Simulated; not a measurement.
# Sn2Co2S8Cu4, PBE: a self-consistent calculation at fixed positions

Program: an electronic-structure code (development build), plane waves with its own PAW datasets. The cell is a slab in vacuum. It was generated, and needn't be a real material.

## Input

Lengths are in Å, energies in eV and positions fractional. Keys for the starting density, mixing and convergence are left out.

```yaml
crystal:
  lattice:
    - [5.452698, 0.0, 0.0]
    - [0.107831, -5.531566, 0.0]
    - [0.0, 0.0, 18.292812]
  atoms:
    - { symbol: Sn, position: [0.781799, 0.800629, 0.185637] }
    - { symbol: Sn, position: [0.347124, 0.304503, 0.485574] }
    - { symbol: Co, position: [0.344913, 0.291348, 0.199836] }
    - { symbol: Co, position: [0.856593, 0.746718, 0.492952] }
    - { symbol: S, position: [0.524776, 0.509894, 0.124199] }
    - { symbol: S, position: [0.059476, 0.034231, 0.410084] }
    - { symbol: S, position: [0.601437, 0.087019, 0.274027] }
    - { symbol: S, position: [0.101852, 0.553448, 0.592458] }
    - { symbol: S, position: [0.031995, 0.082425, 0.095694] }
    - { symbol: S, position: [0.568359, 0.549924, 0.416557] }
    - { symbol: S, position: [0.080123, 0.544047, 0.27782] }
    - { symbol: S, position: [0.558177, 0.044028, 0.580114] }
    - { symbol: Cu, position: [0.280922, 0.822825, 0.02827] }
    - { symbol: Cu, position: [0.799979, 0.290388, 0.323996] }
    - { symbol: Cu, position: [0.830885, 0.248466, 0.031795] }
    - { symbol: Cu, position: [0.292413, 0.822495, 0.33455] }
kpoints:
  mp_grid: { grid: [4, 3, 1], shift: [0.5, 0.5, 0.0] }
magnetization:
  spin_polarized: false
scf:
  occupations: { method: fermi_dirac }
  lower_state_search: "off"
hamiltonian:
  pseudopotentials: { kind: paw }
  xc: pbe
basis:
  ecutwfc: 420
```

## Result

- Free energy: -56012.1770 eV per cell, -3500.7611 eV per atom (its zero depends on the PAW datasets)
- Energy extrapolated to zero smearing: -56011.8627 eV per cell
- Valence electrons: 186
- k-points at the start of the run: 6
- Spin: not polarised

Electrons near each atom are the smooth valence density's integral over a sphere (radii in Å: Sn 1.40, Co 1.39, S 1.32, Cu 1.40). The spheres may overlap, only waves up to 11 Å⁻¹ are summed, and the values aren't ionic charges.

| Atom | Electrons |
|---|---|
| Sn 1 | 12.21 |
| Sn 2 | 12.30 |
| Co 3 | 16.65 |
| Co 4 | 16.11 |
| S 5 | 5.40 |
| S 6 | 5.33 |
| S 7 | 6.03 |
| S 8 | 4.99 |
| S 9 | 5.80 |
| S 10 | 5.45 |
| S 11 | 5.37 |
| S 12 | 5.01 |
| Cu 13 | 18.10 |
| Cu 14 | 19.21 |
| Cu 15 | 18.76 |
| Cu 16 | 18.66 |

Long-wave Fourier components of the smooth valence density, as its integral over the cell times exp(-iG·r), in electrons:

| h k l | d, Å | Re | Im |
|---|---|---|---|
| 0 0 1 | 18.293 | -13.9 | -89.7 |
| 0 0 2 | 9.146 | 22.7 | -5.33 |
| 0 0 3 | 6.098 | 15.3 | -7.92 |
| 0 1 0 | 5.532 | 5.75 | -4.91 |
| 1 0 0 | 5.452 | 2.31 | -1.60 |
| 0 1 1 | 5.295 | 1.06 | -11.2 |
| 0 1 -1 | 5.295 | 18.9 | -6.83 |
| 1 0 1 | 5.225 | 0.62 | 1.60 |
| 1 0 -1 | 5.225 | 1.73 | -7.16 |
| 0 1 2 | 4.733 | 1.63 | 11.4 |
| 0 1 -2 | 4.733 | 8.63 | 10.3 |
| 1 0 2 | 4.683 | 13.1 | 3.48 |
| 1 0 -2 | 4.683 | 11.2 | -1.26 |
| 0 0 4 | 4.573 | 28.9 | -30.4 |

This state isn't known to be the ground state.
